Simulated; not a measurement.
# V2F4, r2SCAN: a self-consistent calculation at fixed positions

Program: an electronic-structure code (development build), plane waves with its own PAW datasets. The cell is a known structure type with other elements put in, at an estimated volume. It was generated, and needn't be a real material.

## Input

Lengths are in Å, energies in eV and positions fractional. Keys for the starting density, mixing and convergence are left out.

```yaml
crystal:
  lattice:
    - [4.86025175, 0.0, 0.0]
    - [0.0, 4.86025175, 0.0]
    - [0.0, 0.0, 3.31869189]
  atoms:
    - { symbol: V, position: [0.0, 0.0, 0.0] }
    - { symbol: V, position: [0.5, 0.5, 0.5] }
    - { symbol: F, position: [0.302, 0.302, 0.0] }
    - { symbol: F, position: [0.198, 0.802, 0.5] }
    - { symbol: F, position: [0.698, 0.698, 0.0] }
    - { symbol: F, position: [0.802, 0.198, 0.5] }
kpoints:
  mp_grid: { grid: [4, 4, 5], shift: [0.5, 0.5, 0.5] }
magnetization:
  spin_polarized: true
scf:
  occupations: { method: methfessel_paxton, width: 0.0318 }
hamiltonian:
  pseudopotentials: { kind: paw }
  xc: r2scan
basis:
  ecutwfc: 500
```

## Result

- Free energy: -9079.6922 eV per cell, -1513.2820 eV per atom (its zero depends on the PAW datasets)
- Energy extrapolated to zero smearing: -9079.6922 eV per cell
- Valence electrons: 54
- k-points at the start of the run: 9
- Spin: collinear
- Total spin moment of the cell: about 6.0 μB

Electrons near each atom are the smooth valence density's integral over a sphere (radii in Å: V 1.40, F 0.96). The spheres may overlap, only waves up to 11 Å⁻¹ are summed, and the values aren't ionic charges. The spin moments are the program's own, from other spheres that don't overlap.

| Atom | Electrons | Spin moment, μB |
|---|---|---|
| V 1 | 12.06 | 2.29 |
| V 2 | 12.06 | 2.29 |
| F 3 | 6.76 | 0.03 |
| F 4 | 6.76 | 0.03 |
| F 5 | 6.76 | 0.03 |
| F 6 | 6.76 | 0.03 |

Long-wave Fourier components of the smooth valence density, as its integral over the cell times exp(-iG·r), in electrons:

| h k l | d, Å | Re | Im |
|---|---|---|---|
| 1 1 0 | 3.437 | 20.5 | 0.00 |
| 1 -1 0 | 3.437 | 20.5 | 0.00 |
| 0 1 1 | 2.741 | 9.04 | 0.00 |
| 0 1 -1 | 2.741 | 9.04 | 0.00 |
| 1 0 1 | 2.741 | 9.04 | 0.00 |
| 1 0 -1 | 2.741 | 9.04 | 0.00 |
| 0 2 0 | 2.430 | -0.91 | 0.00 |
| 2 0 0 | 2.430 | -0.91 | 0.00 |
| 1 1 1 | 2.387 | -17.0 | 0.00 |
| 1 1 -1 | 2.387 | -17.0 | 0.00 |
| 1 -1 1 | 2.387 | 17.0 | 0.00 |
| 1 -1 -1 | 2.387 | 17.0 | 0.00 |
| 1 2 0 | 2.174 | 10.0 | 0.00 |
| 1 -2 0 | 2.174 | -10.0 | 0.00 |

This state isn't known to be the ground state.
